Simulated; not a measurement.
# Bi2O9PbNb2, r2SCAN: a self-consistent calculation at fixed positions

Program: an electronic-structure code (development build), plane waves with its own PAW datasets. The cell is disordered. It was generated, and needn't be a real material.

## Input

Lengths are in Å, energies in eV and positions fractional. Keys for the starting density, mixing and convergence are left out.

```yaml
crystal:
  lattice:
    - [6.160332, 0.020355, 1.150435]
    - [-0.115985, 5.761711, -0.357295]
    - [1.199029, -0.976988, 5.802522]
  atoms:
    - { symbol: Bi, position: [0.999338, 0.913524, 0.65642] }
    - { symbol: Bi, position: [0.997352, 0.91853, 0.158069] }
    - { symbol: O, position: [0.628848, 0.978184, 0.629113] }
    - { symbol: O, position: [0.570627, 0.577441, 0.173132] }
    - { symbol: Pb, position: [0.266163, 0.26194, 0.87304] }
    - { symbol: O, position: [0.4275, 0.843504, 0.47674] }
    - { symbol: O, position: [0.413429, 0.653128, 0.885942] }
    - { symbol: Nb, position: [0.104775, 0.375125, 0.473071] }
    - { symbol: Nb, position: [0.540188, 0.027324, 0.105268] }
    - { symbol: O, position: [0.751128, 0.626976, 0.854759] }
    - { symbol: O, position: [0.546522, 0.322516, 0.487341] }
    - { symbol: O, position: [0.670316, 0.309766, 0.797744] }
    - { symbol: O, position: [0.914294, 0.509795, 0.016369] }
    - { symbol: O, position: [0.27333, 0.704642, 0.247135] }
kpoints:
  mp_grid: { grid: [3, 3, 4], shift: [0.5, 0.5, 0.5] }
magnetization:
  spin_polarized: false
scf:
  occupations: { method: fermi_dirac }
  lower_state_search: "off"
hamiltonian:
  pseudopotentials: { kind: paw }
  xc: r2scan
basis:
  ecutwfc: 500
```

## Result

- Free energy: -50952.8320 eV per cell, -3639.4880 eV per atom (its zero depends on the PAW datasets)
- Energy extrapolated to zero smearing: -50952.6489 eV per cell
- Valence electrons: 124
- k-points at the start of the run: 18
- Spin: not polarised

Electrons near each atom are the smooth valence density's integral over a sphere (radii in Å: Bi 1.40, O 0.95, Pb 1.40, Nb 1.40). The spheres may overlap, only waves up to 11 Å⁻¹ are summed, and the values aren't ionic charges.

| Atom | Electrons |
|---|---|
| Bi 1 | 12.90 |
| Bi 2 | 12.80 |
| O 3 | 5.41 |
| O 4 | 5.27 |
| Pb 5 | 12.02 |
| O 6 | 5.37 |
| O 7 | 5.39 |
| Nb 8 | 10.89 |
| Nb 9 | 10.79 |
| O 10 | 5.39 |
| O 11 | 5.37 |
| O 12 | 5.39 |
| O 13 | 5.43 |
| O 14 | 5.48 |

Long-wave Fourier components of the smooth valence density, as its integral over the cell times exp(-iG·r), in electrons:

| h k l | d, Å | Re | Im |
|---|---|---|---|
| 1 0 0 | 5.803 | -1.20 | -4.52 |
| 0 1 0 | 5.613 | 8.05 | 3.52 |
| 0 0 1 | 5.419 | 7.98 | 4.96 |
| 1 0 1 | 5.013 | -9.87 | 5.99 |
| 0 1 -1 | 4.450 | -13.9 | 5.78 |
| 1 1 0 | 4.167 | -0.07 | 5.93 |
| 1 -1 1 | 4.080 | 10.3 | 0.64 |
| 1 -1 0 | 3.914 | 7.85 | -2.24 |
| 0 1 1 | 3.512 | 5.22 | 1.49 |
| 1 1 1 | 3.471 | -5.86 | -8.96 |
| 1 0 -1 | 3.376 | 2.09 | 3.39 |
| 1 1 -1 | 3.157 | -2.42 | 1.47 |
| 2 0 1 | 3.087 | -8.19 | -1.20 |
| 1 0 2 | 2.911 | 8.66 | -11.2 |

This state isn't known to be the ground state.
